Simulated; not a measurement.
# Mg4F8, a composed functional: a self-consistent calculation at fixed positions

Program: an electronic-structure code (development build), plane waves with its own PAW datasets. The cell is a known structure type with other elements put in, at an estimated volume, with no exact symmetry. It was generated, and needn't be a real material.

## Input

Lengths are in Å, energies in eV and positions fractional. Keys for the starting density, mixing and convergence are left out.

```yaml
crystal:
  lattice:
    - [4.74344088, 0.0042476, 1.0e-06]
    - [0.0042476, 4.74677364, 0.00236599]
    - [1.0e-06, 0.00236599, 4.74965098]
  atoms:
    - { symbol: Mg, position: [0.971758, 0.001906, 0.997041] }
    - { symbol: Mg, position: [0.5354, 0.002329, 0.510563] }
    - { symbol: Mg, position: [0.504185, 0.501962, 0.054283] }
    - { symbol: Mg, position: [0.036013, 0.526479, 0.492617] }
    - { symbol: F, position: [0.373114, 0.33956, 0.367991] }
    - { symbol: F, position: [0.140086, 0.645101, 0.837328] }
    - { symbol: F, position: [0.899975, 0.13747, 0.682563] }
    - { symbol: F, position: [0.630638, 0.826678, 0.155099] }
    - { symbol: F, position: [0.657499, 0.653197, 0.685331] }
    - { symbol: F, position: [0.834764, 0.337975, 0.150431] }
    - { symbol: F, position: [0.163838, 0.903402, 0.348229] }
    - { symbol: F, position: [0.373982, 0.144037, 0.821147] }
kpoints:
  mp_grid: { grid: [4, 4, 4], shift: [0.0, 0.0, 0.5] }
magnetization:
  spin_polarized: false
scf:
  occupations: { method: fermi_dirac }
  lower_state_search: "off"
hamiltonian:
  pseudopotentials: { kind: paw }
  xc: { exchange: r2scan, correlation: pbesol }
basis:
  ecutwfc: 500
```

## Result

- Free energy: -14223.4417 eV per cell, -1185.2868 eV per atom (its zero depends on the PAW datasets)
- Energy extrapolated to zero smearing: -14223.4417 eV per cell
- Valence electrons: 96
- k-points at the start of the run: 32
- Spin: not polarised

Electrons near each atom are the smooth valence density's integral over a sphere (radii in Å: Mg 1.40, F 0.96). The spheres may overlap, only waves up to 11 Å⁻¹ are summed, and the values aren't ionic charges.

| Atom | Electrons |
|---|---|
| Mg 1 | 10.91 |
| Mg 2 | 10.55 |
| Mg 3 | 11.03 |
| Mg 4 | 10.00 |
| F 5 | 6.91 |
| F 6 | 6.86 |
| F 7 | 6.92 |
| F 8 | 6.91 |
| F 9 | 6.85 |
| F 10 | 6.89 |
| F 11 | 6.85 |
| F 12 | 6.86 |

Long-wave Fourier components of the smooth valence density, as its integral over the cell times exp(-iG·r), in electrons:

| h k l | d, Å | Re | Im |
|---|---|---|---|
| 0 0 1 | 4.750 | -0.15 | 0.26 |
| 0 1 0 | 4.747 | 2.17 | 0.09 |
| 1 0 0 | 4.743 | -1.24 | 1.39 |
| 0 1 1 | 3.359 | -1.89 | 3.33 |
| 1 1 0 | 3.358 | 0.74 | 1.62 |
| 1 0 -1 | 3.356 | 0.05 | 1.00 |
| 1 0 1 | 3.356 | 0.61 | 9.24 |
| 0 1 -1 | 3.356 | -0.46 | -2.07 |
| 1 -1 0 | 3.352 | 2.70 | 1.25 |
| 1 1 1 | 2.743 | 17.3 | -7.71 |
| 1 1 -1 | 2.741 | 22.1 | 0.30 |
| 1 -1 -1 | 2.740 | 17.5 | 3.15 |
| 1 -1 1 | 2.738 | 15.4 | -0.29 |
| 0 0 2 | 2.375 | 7.01 | -2.87 |

This state isn't known to be the ground state.
